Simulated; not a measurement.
# GeNiHo, a composed functional: a self-consistent calculation at fixed positions

Program: an electronic-structure code (development build), plane waves with its own PAW datasets. The cell is a known structure type with other elements put in, at an estimated volume. It was generated, and needn't be a real material.

## Input

Lengths are in Å, energies in eV and positions fractional. Keys for the starting density, mixing and convergence are left out.

```yaml
crystal:
  lattice:
    - [0.0, 2.99867326, 2.99867326]
    - [2.99867326, 0.0, 2.99867326]
    - [2.99867326, 2.99867326, 0.0]
  atoms:
    - { symbol: Ge, position: [0.0, 0.0, 0.0] }
    - { symbol: Ni, position: [0.25, 0.25, 0.25] }
    - { symbol: Ho, position: [0.5, 0.5, 0.5] }
kpoints:
  mp_grid: { grid: [5, 5, 5], shift: [0.0, 0.0, 0.0] }
magnetization:
  spin_polarized: false
scf:
  occupations: { method: fermi_dirac }
  lower_state_search: "off"
hamiltonian:
  pseudopotentials: { kind: paw }
  xc:
    exchange: { pbe: { weight: 1.0, kappa: 0.505, mu: 0.2401 } }
    correlation: { pbe: { weight: 1.0, beta: 0.0535 } }
basis:
  ecutwfc: 420
```

## Result

- Free energy: -21483.0601 eV per cell, -7161.0200 eV per atom (its zero depends on the PAW datasets)
- Energy extrapolated to zero smearing: -21482.7287 eV per cell
- Valence electrons: 53
- k-points at the start of the run: 10
- Spin: not polarised

Electrons near each atom are the smooth valence density's integral over a sphere (radii in Å: Ge 1.40, Ni 1.38, Ho 1.40). The spheres may overlap, only waves up to 11 Å⁻¹ are summed, and the values aren't ionic charges.

| Atom | Electrons |
|---|---|
| Ge 1 | 13.15 |
| Ni 2 | 18.01 |
| Ho 3 | 19.24 |

Long-wave Fourier components of the smooth valence density, as the integral over the cell of the density times exp(-iG·r), in electrons:

| h k l | d, Å | Re | Im |
|---|---|---|---|
| 0 0 1 | 3.463 | -4.40 | -14.5 |
| 0 1 0 | 3.463 | -4.40 | -14.5 |
| 1 0 0 | 3.463 | -4.40 | -14.5 |
| 1 1 1 | 3.463 | -4.40 | 14.5 |
| 0 1 1 | 2.999 | 9.61 | 0.00 |
| 1 0 1 | 2.999 | 9.61 | 0.00 |
| 1 1 0 | 2.999 | 9.61 | 0.00 |
| 0 1 -1 | 2.120 | 28.6 | 0.00 |
| 1 0 -1 | 2.120 | 28.6 | 0.00 |
| 1 1 2 | 2.120 | 28.6 | 0.00 |
| 1 2 1 | 2.120 | 28.6 | 0.00 |
| 1 -1 0 | 2.120 | 28.6 | 0.00 |
| 2 1 1 | 2.120 | 28.6 | 0.00 |
| 0 1 2 | 1.808 | -1.54 | 9.50 |

This state isn't known to be the ground state. Spin polarisation was switched off, and a magnetic state may lie much lower.
